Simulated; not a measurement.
# Cl4Se4Nb2, r2SCAN: a self-consistent calculation at fixed positions

Program: an electronic-structure code (development build), plane waves with its own PAW datasets. The cell is disordered. It was generated, and needn't be a real material.

## Input

Lengths are in Å, energies in eV and positions fractional. Keys for the starting density, mixing and convergence are left out.

```yaml
crystal:
  lattice:
    - [5.869157, -0.664778, -0.165065]
    - [0.694914, 6.56322, 1.956473]
    - [1.622371, 0.519184, 6.971445]
  atoms:
    - { symbol: Cl, position: [0.159656, 0.927189, 0.412556] }
    - { symbol: Cl, position: [0.4442, 0.059242, 0.78893] }
    - { symbol: Se, position: [0.233711, 0.264069, 0.043507] }
    - { symbol: Se, position: [0.93269, 0.023164, 0.911869] }
    - { symbol: Cl, position: [0.761865, 0.826782, 0.685407] }
    - { symbol: Cl, position: [0.840532, 0.609639, 0.203028] }
    - { symbol: Se, position: [0.185784, 0.699419, 0.820965] }
    - { symbol: Se, position: [0.70228, 0.404222, 0.788162] }
    - { symbol: Nb, position: [0.663553, 0.149994, 0.281493] }
    - { symbol: Nb, position: [0.336511, 0.488366, 0.480222] }
kpoints:
  mp_grid: { grid: [3, 3, 3], shift: [0.0, 0.0, 0.0] }
magnetization:
  spin_polarized: false
scf:
  occupations: { method: gaussian, width: 0.136 }
  lower_state_search: "off"
hamiltonian:
  pseudopotentials: { kind: paw }
  xc: r2scan
basis:
  ecutwfc: 500
```

## Result

- Free energy: -35365.1825 eV per cell, -3536.5183 eV per atom (its zero depends on the PAW datasets)
- Energy extrapolated to zero smearing: -35365.1143 eV per cell
- Valence electrons: 118
- k-points at the start of the run: 14
- Spin: not polarised

Electrons near each atom are the smooth valence density's integral over a sphere (radii in Å: Cl 1.28, Se 1.40, Nb 1.40). The spheres may overlap, only waves up to 11 Å⁻¹ are summed, and the values aren't ionic charges.

| Atom | Electrons |
|---|---|
| Cl 1 | 6.13 |
| Cl 2 | 6.15 |
| Se 3 | 14.66 |
| Se 4 | 14.67 |
| Cl 5 | 6.15 |
| Cl 6 | 6.10 |
| Se 7 | 14.67 |
| Se 8 | 14.66 |
| Nb 9 | 10.68 |
| Nb 10 | 10.69 |

Long-wave Fourier components of the smooth valence density, as its integral over the cell times exp(-iG·r), in electrons:

| h k l | d, Å | Re | Im |
|---|---|---|---|
| 0 0 1 | 6.525 | 18.9 | 21.4 |
| 0 1 0 | 6.373 | 1.23 | -10.9 |
| 0 1 1 | 5.779 | -3.68 | -15.7 |
| 1 0 0 | 5.777 | 6.17 | -3.91 |
| 1 0 1 | 4.860 | 14.2 | 2.32 |
| 1 -1 0 | 4.492 | 5.27 | -7.55 |
| 1 1 1 | 4.310 | -2.66 | 14.2 |
| 1 1 0 | 4.096 | 17.0 | 18.1 |
| 1 0 -1 | 3.936 | 16.8 | -5.30 |
| 1 -1 -1 | 3.893 | 3.02 | 4.48 |
| 0 1 -1 | 3.885 | 19.5 | -7.93 |
| 1 -1 1 | 3.534 | 13.5 | -6.01 |
| 0 1 2 | 3.487 | -1.08 | -0.22 |
| 0 2 1 | 3.417 | -23.0 | -2.21 |

This state isn't known to be the ground state.
